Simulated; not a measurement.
# Cd2Sc2O6, PBE: a self-consistent calculation at fixed positions

Program: an electronic-structure code (development build), plane waves with its own PAW datasets. The cell is a known structure type with other elements put in, then strained and with its atoms displaced. It was generated, and needn't be a real material.

## Input

Lengths are in Å, energies in eV and positions fractional. Keys for the starting density, mixing and convergence are left out.

```yaml
crystal:
  lattice:
    - [2.115438, -4.813544, 0.00098]
    - [2.112395, -1.943433, -4.411311]
    - [4.424692, 1.93915, 4.413038]
  atoms:
    - { symbol: Cd, position: [0.007793, 0.991015, 0.007458] }
    - { symbol: Cd, position: [0.509001, 0.986916, 0.500598] }
    - { symbol: Sc, position: [0.734108, 0.519447, 0.741] }
    - { symbol: Sc, position: [0.276, 0.487035, 0.248279] }
    - { symbol: O, position: [0.237678, 0.510293, 0.758663] }
    - { symbol: O, position: [0.242529, 0.999665, 0.749748] }
    - { symbol: O, position: [0.791617, 0.985075, 0.741622] }
    - { symbol: O, position: [0.74358, 0.508338, 0.255014] }
    - { symbol: O, position: [0.730203, 0.013227, 0.240953] }
    - { symbol: O, position: [0.253897, 0.969785, 0.239686] }
kpoints:
  mp_grid: { grid: [4, 5, 3], shift: [0.0, 0.0, 0.0] }
magnetization:
  spin_polarized: false
scf:
  occupations: { method: fermi_dirac }
  lower_state_search: "off"
hamiltonian:
  pseudopotentials: { kind: paw }
  xc: pbe
basis:
  ecutwfc: 420
```

## Result

- Free energy: -24178.9654 eV per cell, -2417.8965 eV per atom (its zero depends on the PAW datasets)
- Energy extrapolated to zero smearing: -24178.9168 eV per cell
- Valence electrons: 98
- k-points at the start of the run: 31
- Spin: not polarised

Electrons near each atom are the smooth valence density's integral over a sphere (radii in Å: Cd 1.40, Sc 1.40, O 0.95). The spheres may overlap, only waves up to 11 Å⁻¹ are summed, and the values aren't ionic charges.

| Atom | Electrons |
|---|---|
| Cd 1 | 19.46 |
| Cd 2 | 19.21 |
| Sc 3 | 8.98 |
| Sc 4 | 9.01 |
| O 5 | 5.55 |
| O 6 | 5.54 |
| O 7 | 5.53 |
| O 8 | 5.57 |
| O 9 | 5.57 |
| O 10 | 5.57 |

Long-wave Fourier components of the smooth valence density, as its integral over the cell times exp(-iG·r), in electrons:

| h k l | d, Å | Re | Im |
|---|---|---|---|
| 0 0 1 | 5.789 | 0.07 | -0.77 |
| 0 1 -1 | 4.412 | 2.18 | 0.08 |
| 1 1 0 | 4.406 | 2.15 | -0.31 |
| 1 0 0 | 4.404 | -1.12 | -0.01 |
| 1 0 1 | 4.037 | 26.9 | -0.26 |
| 0 1 0 | 4.034 | 26.6 | 4.13 |
| 1 1 -1 | 4.034 | 26.6 | 2.33 |
| 0 1 -2 | 3.147 | 30.8 | 3.16 |
| 1 1 1 | 3.143 | 31.2 | 0.01 |
| 1 0 -1 | 3.140 | 30.8 | -4.88 |
| 0 0 2 | 2.895 | -12.2 | -2.94 |
| 1 0 2 | 2.764 | 1.74 | -0.78 |
| 1 1 -2 | 2.762 | -1.38 | 1.02 |
| 0 1 1 | 2.761 | -0.74 | -0.80 |

This state isn't known to be the ground state.
